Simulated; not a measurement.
# CsS3Ag5, Hartree-Fock: a self-consistent calculation at fixed positions

Program: an electronic-structure code (development build), plane waves with its own PAW datasets. The cell is a known structure type with other elements put in, then strained and with its atoms displaced. It was generated, and needn't be a real material.

## Input

Lengths are in Å, energies in eV and positions fractional. Keys for the starting density, mixing and convergence are left out.

```yaml
crystal:
  lattice:
    - [4.482129, -0.008687, -0.020812]
    - [-0.008687, 4.147242, 0.089155]
    - [-0.054242, 0.232361, 11.322687]
  atoms:
    - { symbol: Cs, position: [0.515481, 0.536868, 0.500871] }
    - { symbol: S, position: [0.484374, 0.455672, 0.004537] }
    - { symbol: Ag, position: [0.083115, 0.068445, 0.999968] }
    - { symbol: Ag, position: [0.020115, 0.509356, 0.184658] }
    - { symbol: Ag, position: [0.481563, 0.018988, 0.200109] }
    - { symbol: Ag, position: [0.966835, 0.504646, 0.791887] }
    - { symbol: Ag, position: [0.462281, 0.023954, 0.799944] }
    - { symbol: S, position: [0.03867, 0.997586, 0.313775] }
    - { symbol: S, position: [0.973751, 0.009078, 0.688124] }
kpoints:
  mp_grid: { grid: [3, 3, 1], shift: [0, 0, 0] }
magnetization:
  spin_polarized: false
scf:
  occupations: { method: fermi_dirac, width: 0.115 }
hamiltonian:
  pseudopotentials: { kind: paw }
  xc: hf
basis:
  ecutwfc: 420
```

## Result

The hybrid ran on the mesh above. Its free energy and density were then corrected to a 4×4×2 mesh, by adding the change that a PBE run showed between the two meshes.

- Free energy: -45939.7063 eV per cell, -5104.4118 eV per atom (its zero depends on the PAW datasets)
- Valence electrons: 122
- k-points at the start of the run: 5
- Spin: not polarised

Electrons near each atom are the smooth valence density's integral over a sphere (radii in Å: Cs 1.40, S 1.32, Ag 1.40). The spheres may overlap, only waves up to 11 Å⁻¹ are summed, and the values aren't ionic charges.

| Atom | Electrons |
|---|---|
| Cs 1 | 6.67 |
| S 2 | 5.33 |
| Ag 3 | 18.03 |
| Ag 4 | 18.09 |
| Ag 5 | 18.11 |
| Ag 6 | 18.21 |
| Ag 7 | 18.04 |
| S 8 | 5.45 |
| S 9 | 5.51 |

Long-wave Fourier components of the smooth valence density, as its integral over the cell times exp(-iG·r), in electrons:

| h k l | d, Å | Re | Im |
|---|---|---|---|
| 0 0 1 | 11.315 | 34.9 | 0.76 |
| 0 0 2 | 5.657 | -32.0 | -4.06 |
| 1 0 0 | 4.482 | 12.6 | -12.3 |
| 1 0 -1 | 4.180 | 16.1 | -10.9 |
| 1 0 1 | 4.154 | 6.78 | -8.96 |
| 0 1 0 | 4.144 | 13.0 | -9.26 |
| 0 1 1 | 3.946 | 11.5 | -9.76 |
| 0 1 -1 | 3.840 | 9.30 | -8.19 |
| 0 0 3 | 3.772 | -26.7 | -5.74 |
| 1 0 -2 | 3.529 | 1.85 | -1.26 |
| 1 0 2 | 3.497 | 0.34 | -6.96 |
| 0 1 2 | 3.412 | 0.71 | -0.18 |
| 0 1 -2 | 3.278 | 0.25 | -6.86 |
| 1 -1 0 | 3.049 | -26.0 | -11.4 |

This state isn't known to be the ground state.
